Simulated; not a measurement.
# Sr3V2O7, a composed functional: a self-consistent calculation at fixed positions

Program: an electronic-structure code (development build), plane waves with its own PAW datasets. The cell is strained, with displaced atoms. It was generated, and needn't be a real material.

## Input

Lengths are in Å, energies in eV and positions fractional. Keys for the starting density, mixing and convergence are left out.

```yaml
crystal:
  lattice:
    - [-0.009953, 3.897415, -0.040527]
    - [3.915855, -0.009953, 0.005208]
    - [1.939206, 2.050679, -10.252149]
  atoms:
    - { symbol: Sr, position: [0.486855, 0.468308, 0.012243] }
    - { symbol: Sr, position: [0.290078, 0.349154, 0.391243] }
    - { symbol: Sr, position: [0.733019, 0.61401, 0.655518] }
    - { symbol: V, position: [0.103104, 0.084413, 0.809879] }
    - { symbol: V, position: [0.982118, 0.901305, 0.188535] }
    - { symbol: O, position: [0.931734, 0.978636, 0.020142] }
    - { symbol: O, position: [0.162784, 0.154487, 0.618163] }
    - { symbol: O, position: [0.823373, 0.874602, 0.369058] }
    - { symbol: O, position: [0.532038, 0.140225, 0.795358] }
    - { symbol: O, position: [0.086787, 0.627734, 0.808975] }
    - { symbol: O, position: [0.427306, 0.87929, 0.205821] }
    - { symbol: O, position: [0.896831, 0.366294, 0.184711] }
kpoints:
  mp_grid: { grid: [5, 5, 2], shift: [0.5, 0.5, 0.0] }
magnetization:
  spin_polarized: false
scf:
  occupations: { method: fermi_dirac, width: 0.0482 }
  lower_state_search: "off"
hamiltonian:
  pseudopotentials: { kind: paw }
  xc: { exchange: { pbe: 0.81, rpw86: 0.19 }, correlation: lda }
total_charge: 2
basis:
  ecutwfc: 420
```

## Result

- Free energy: -20733.6441 eV per cell, -1727.8037 eV per atom (its zero depends on the PAW datasets)
- Energy extrapolated to zero smearing: -20733.6341 eV per cell
- Valence electrons: 96
- k-points at the start of the run: 26
- Spin: not polarised

Electrons near each atom are the smooth valence density's integral over a sphere (radii in Å: Sr 1.40, V 1.40, O 0.95). The spheres may overlap, only waves up to 11 Å⁻¹ are summed, and the values aren't ionic charges.

| Atom | Electrons |
|---|---|
| Sr 1 | 8.01 |
| Sr 2 | 8.01 |
| Sr 3 | 8.17 |
| V 4 | 13.49 |
| V 5 | 13.59 |
| O 6 | 5.69 |
| O 7 | 5.62 |
| O 8 | 5.59 |
| O 9 | 5.81 |
| O 10 | 5.73 |
| O 11 | 5.69 |
| O 12 | 5.68 |

Long-wave Fourier components of the smooth valence density, as its integral over the cell times exp(-iG·r), in electrons:

| h k l | d, Å | Re | Im |
|---|---|---|---|
| 0 0 1 | 10.233 | 11.3 | 0.04 |
| 0 0 2 | 5.116 | -21.2 | -2.58 |
| 0 1 0 | 3.848 | 13.5 | -1.85 |
| 0 1 1 | 3.844 | 13.8 | -0.91 |
| 1 0 1 | 3.843 | 9.92 | -0.21 |
| 1 0 0 | 3.813 | 17.3 | -3.47 |
| 1 0 2 | 3.414 | -1.90 | -1.17 |
| 0 0 3 | 3.411 | -7.74 | -6.58 |
| 0 1 -1 | 3.400 | -4.06 | 3.98 |
| 0 1 2 | 3.392 | -5.80 | -2.36 |
| 1 0 -1 | 3.354 | -2.97 | 2.29 |
| 1 0 3 | 2.852 | -12.9 | 9.44 |
| 0 1 -2 | 2.833 | -13.7 | -3.63 |
| 0 1 3 | 2.826 | -15.6 | 2.38 |

This state isn't known to be the ground state.
